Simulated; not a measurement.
# Ge2Os3Lu, a composed functional: a self-consistent calculation at fixed positions

Program: an electronic-structure code (development build), plane waves with its own PAW datasets. The cell is a known structure type with other elements put in, at an estimated volume. It was generated, and needn't be a real material.

## Input

Lengths are in Å, energies in eV and positions fractional. Keys for the starting density, mixing and convergence are left out.

```yaml
crystal:
  lattice:
    - [5.955041, 0.0, 0.0]
    - [-2.97752, 5.157218, 0.0]
    - [0.0, 0.0, 3.344866]
  atoms:
    - { symbol: Ge, position: [0.3333, 0.6667, 0.0] }
    - { symbol: Ge, position: [0.6666, 0.3333, 0.0] }
    - { symbol: Os, position: [0.5, 0.0, 0.5] }
    - { symbol: Os, position: [0.5, 0.5, 0.5] }
    - { symbol: Os, position: [0.0, 0.5, 0.5] }
    - { symbol: Lu, position: [0.0, 0.0, 0.0] }
kpoints:
  mp_grid: { grid: [2, 2, 4], shift: [0, 0, 0] }
magnetization:
  spin_polarized: false
scf:
  occupations: { method: methfessel_paxton, width: 0.0271 }
hamiltonian:
  pseudopotentials: { kind: paw }
  xc:
    exchange: pbe
    correlation: pbe
    exx: { coeff: 0.338, omega: 0.258 }
basis:
  ecutwfc: 420
```

## Result

The hybrid ran on the mesh above. Its free energy and density were then corrected to a 4×4×5 mesh, by adding the change that a PBE run showed between the two meshes.

- Free energy: -57483.6240 eV per cell, -9580.6040 eV per atom (its zero depends on the PAW datasets)
- Valence electrons: 101
- k-points at the start of the run: 9
- Spin: not polarised

Electrons near each atom are the smooth valence density's integral over a sphere (radii in Å: Ge 1.40, Os 1.40, Lu 1.40). The spheres may overlap, only waves up to 11 Å⁻¹ are summed, and the values aren't ionic charges.

| Atom | Electrons |
|---|---|
| Ge 1 | 13.99 |
| Ge 2 | 13.99 |
| Os 3 | 15.08 |
| Os 4 | 15.09 |
| Os 5 | 15.09 |
| Lu 6 | 22.59 |

Long-wave Fourier components of the smooth valence density, as its integral over the cell times exp(-iG·r), in electrons:

| h k l | d, Å | Re | Im |
|---|---|---|---|
| 0 1 0 | 5.157 | -3.68 | 0.00 |
| 1 0 0 | 5.157 | -3.69 | 0.00 |
| 1 -1 0 | 5.157 | -3.69 | 0.00 |
| 0 0 1 | 3.345 | 8.16 | 0.00 |
| 1 1 0 | 2.978 | 27.0 | 0.01 |
| 1 -2 0 | 2.978 | 27.0 | 0.01 |
| 2 -1 0 | 2.978 | 27.0 | 0.01 |
| 0 1 1 | 2.806 | 15.6 | 0.00 |
| 0 1 -1 | 2.806 | 15.6 | 0.00 |
| 1 0 1 | 2.806 | 15.6 | 0.00 |
| 1 0 -1 | 2.806 | 15.6 | 0.00 |
| 1 -1 1 | 2.806 | 15.6 | 0.00 |
| 1 -1 -1 | 2.806 | 15.6 | 0.00 |
| 0 2 0 | 2.579 | 29.4 | 0.00 |

This state isn't known to be the ground state.
